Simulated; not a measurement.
# Re10B4, PBE: a self-consistent calculation at fixed positions

Program: an electronic-structure code (development build), plane waves with its own PAW datasets. The cell is a known structure type with other elements put in, at an estimated volume. It was generated, and needn't be a real material.

## Input

Lengths are in Å, energies in eV and positions fractional. Keys for the starting density, mixing and convergence are left out.

```yaml
crystal:
  lattice:
    - [8.072108, 0.0, 0.0]
    - [0.0, 8.072108, 0.0]
    - [0.0, 0.0, 2.46874]
  atoms:
    - { symbol: Re, position: [0.5, 0.0, 0.0] }
    - { symbol: Re, position: [0.0, 0.5, 0.0] }
    - { symbol: Re, position: [0.2046, 0.0635, 0.0] }
    - { symbol: Re, position: [0.9365, 0.2046, 0.0] }
    - { symbol: Re, position: [0.7954, 0.9365, 0.0] }
    - { symbol: Re, position: [0.0635, 0.7954, 0.0] }
    - { symbol: Re, position: [0.7046, 0.4365, 0.0] }
    - { symbol: Re, position: [0.4365, 0.2954, 0.0] }
    - { symbol: Re, position: [0.2954, 0.5635, 0.0] }
    - { symbol: Re, position: [0.5635, 0.7046, 0.0] }
    - { symbol: B, position: [0.6782, 0.1782, 0.5] }
    - { symbol: B, position: [0.8218, 0.6782, 0.5] }
    - { symbol: B, position: [0.3218, 0.8218, 0.5] }
    - { symbol: B, position: [0.1782, 0.3218, 0.5] }
kpoints:
  mp_grid: { grid: [3, 3, 7], shift: [0.5, 0.5, 0.0] }
magnetization:
  spin_polarized: false
scf:
  occupations: { method: fermi_dirac, width: 0.1168 }
  lower_state_search: "off"
hamiltonian:
  pseudopotentials: { kind: paw }
  xc: pbe
basis:
  ecutwfc: 420
```

## Result

- Free energy: -109286.0069 eV per cell, -7806.1433 eV per atom (its zero depends on the PAW datasets)
- Energy extrapolated to zero smearing: -109285.7030 eV per cell
- Valence electrons: 162
- k-points at the start of the run: 12
- Spin: not polarised

Electrons near each atom are the smooth valence density's integral over a sphere (radii in Å: Re 1.40, B 1.15). The spheres may overlap, only waves up to 11 Å⁻¹ are summed, and the values aren't ionic charges.

| Atom | Electrons |
|---|---|
| Re 1 | 14.76 |
| Re 2 | 14.76 |
| Re 3 | 14.53 |
| Re 4 | 14.53 |
| Re 5 | 14.53 |
| Re 6 | 14.53 |
| Re 7 | 14.53 |
| Re 8 | 14.53 |
| Re 9 | 14.53 |
| Re 10 | 14.53 |
| B 11 | 3.01 |
| B 12 | 3.01 |
| B 13 | 3.01 |
| B 14 | 3.01 |

Long-wave Fourier components of the smooth valence density, as its integral over the cell times exp(-iG·r), in electrons:

| h k l | d, Å | Re | Im |
|---|---|---|---|
| 1 1 0 | 5.708 | -0.87 | 0.00 |
| 1 -1 0 | 5.708 | -0.87 | 0.00 |
| 0 2 0 | 4.036 | 10.4 | 0.00 |
| 2 0 0 | 4.036 | 10.4 | 0.00 |
| 1 2 0 | 3.610 | -13.9 | 0.00 |
| 1 -2 0 | 3.610 | 13.9 | 0.00 |
| 2 1 0 | 3.610 | 13.9 | 0.00 |
| 2 -1 0 | 3.610 | -13.9 | 0.00 |
| 2 2 0 | 2.854 | -19.1 | 0.00 |
| 2 -2 0 | 2.854 | -19.1 | 0.00 |
| 1 3 0 | 2.553 | -28.0 | 0.00 |
| 1 -3 0 | 2.553 | -28.0 | 0.00 |
| 3 1 0 | 2.553 | -28.0 | 0.00 |
| 3 -1 0 | 2.553 | -28.0 | 0.00 |

This state isn't known to be the ground state.
